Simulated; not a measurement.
# Y4F11, r2SCAN: a self-consistent calculation at fixed positions

Program: an electronic-structure code (development build), plane waves with its own PAW datasets. The cell is a crystal's, with a point defect. It was generated, and needn't be a real material.

## Input

Lengths are in Å, energies in eV and positions fractional. Keys for the starting density, mixing and convergence are left out.

```yaml
crystal:
  lattice:
    - [6.140171, -0.010057, 0.156229]
    - [-0.01085, 6.726855, 0.029188]
    - [0.108074, 0.018716, 4.154669]
  atoms:
    - { symbol: "Y", position: [0.372915, 0.250659, 0.071254] }
    - { symbol: "Y", position: [0.13344, 0.748414, 0.550118] }
    - { symbol: "Y", position: [0.86421, 0.255552, 0.449922] }
    - { symbol: "Y", position: [0.63857, 0.757562, 0.953414] }
    - { symbol: F, position: [0.520757, 0.244616, 0.573534] }
    - { symbol: F, position: [0.965923, 0.761603, 0.083048] }
    - { symbol: F, position: [0.480863, 0.756669, 0.416159] }
    - { symbol: F, position: [0.172036, 0.068072, 0.374099] }
    - { symbol: F, position: [0.333989, 0.926165, 0.864598] }
    - { symbol: F, position: [0.658866, 0.437052, 0.132362] }
    - { symbol: F, position: [0.839752, 0.561827, 0.602352] }
    - { symbol: F, position: [0.846198, 0.938587, 0.62092] }
    - { symbol: F, position: [0.667634, 0.066291, 0.102267] }
    - { symbol: F, position: [0.331166, 0.56717, 0.883682] }
    - { symbol: F, position: [0.165198, 0.436745, 0.380389] }
kpoints:
  mp_grid: { grid: [3, 3, 4], shift: [0.5, 0.0, 0.5] }
magnetization:
  spin_polarized: false
scf:
  occupations: { method: fermi_dirac }
  lower_state_search: "off"
hamiltonian:
  pseudopotentials: { kind: paw }
  xc: r2scan
basis:
  ecutwfc: 500
```

## Result

- Free energy: -24377.4025 eV per cell, -1625.1602 eV per atom (its zero depends on the PAW datasets)
- Energy extrapolated to zero smearing: -24377.3845 eV per cell
- Valence electrons: 121
- k-points at the start of the run: 18
- Spin: not polarised

Electrons near each atom are the smooth valence density's integral over a sphere (radii in Å: Y 1.40, F 0.96). The spheres may overlap, only waves up to 11 Å⁻¹ are summed, and the values aren't ionic charges.

| Atom | Electrons |
|---|---|
| Y 1 | 9.09 |
| Y 2 | 9.07 |
| Y 3 | 9.06 |
| Y 4 | 9.13 |
| F 5 | 6.83 |
| F 6 | 6.83 |
| F 7 | 6.84 |
| F 8 | 6.84 |
| F 9 | 6.83 |
| F 10 | 6.83 |
| F 11 | 6.84 |
| F 12 | 6.85 |
| F 13 | 6.83 |
| F 14 | 6.82 |
| F 15 | 6.84 |

Long-wave Fourier components of the smooth valence density, as its integral over the cell times exp(-iG·r), in electrons:

| h k l | d, Å | Re | Im |
|---|---|---|---|
| 0 1 0 | 6.727 | 0.73 | 6.75 |
| 1 0 0 | 6.134 | -6.44 | 1.34 |
| 1 -1 0 | 4.541 | -1.21 | -6.28 |
| 1 1 0 | 4.524 | 0.74 | 6.95 |
| 0 0 1 | 4.151 | -6.21 | -4.58 |
| 0 1 1 | 3.546 | -11.4 | 7.11 |
| 1 0 1 | 3.523 | -17.7 | -0.05 |
| 0 1 -1 | 3.518 | 13.8 | 4.19 |
| 0 2 0 | 3.363 | -9.35 | 1.75 |
| 1 0 -1 | 3.358 | -17.0 | 3.19 |
| 1 1 1 | 3.128 | -8.00 | 7.62 |
| 1 -1 1 | 3.114 | 8.45 | -5.03 |
| 2 0 0 | 3.067 | -7.31 | 2.86 |
| 1 -1 -1 | 3.016 | 5.92 | 0.00 |

This state isn't known to be the ground state.
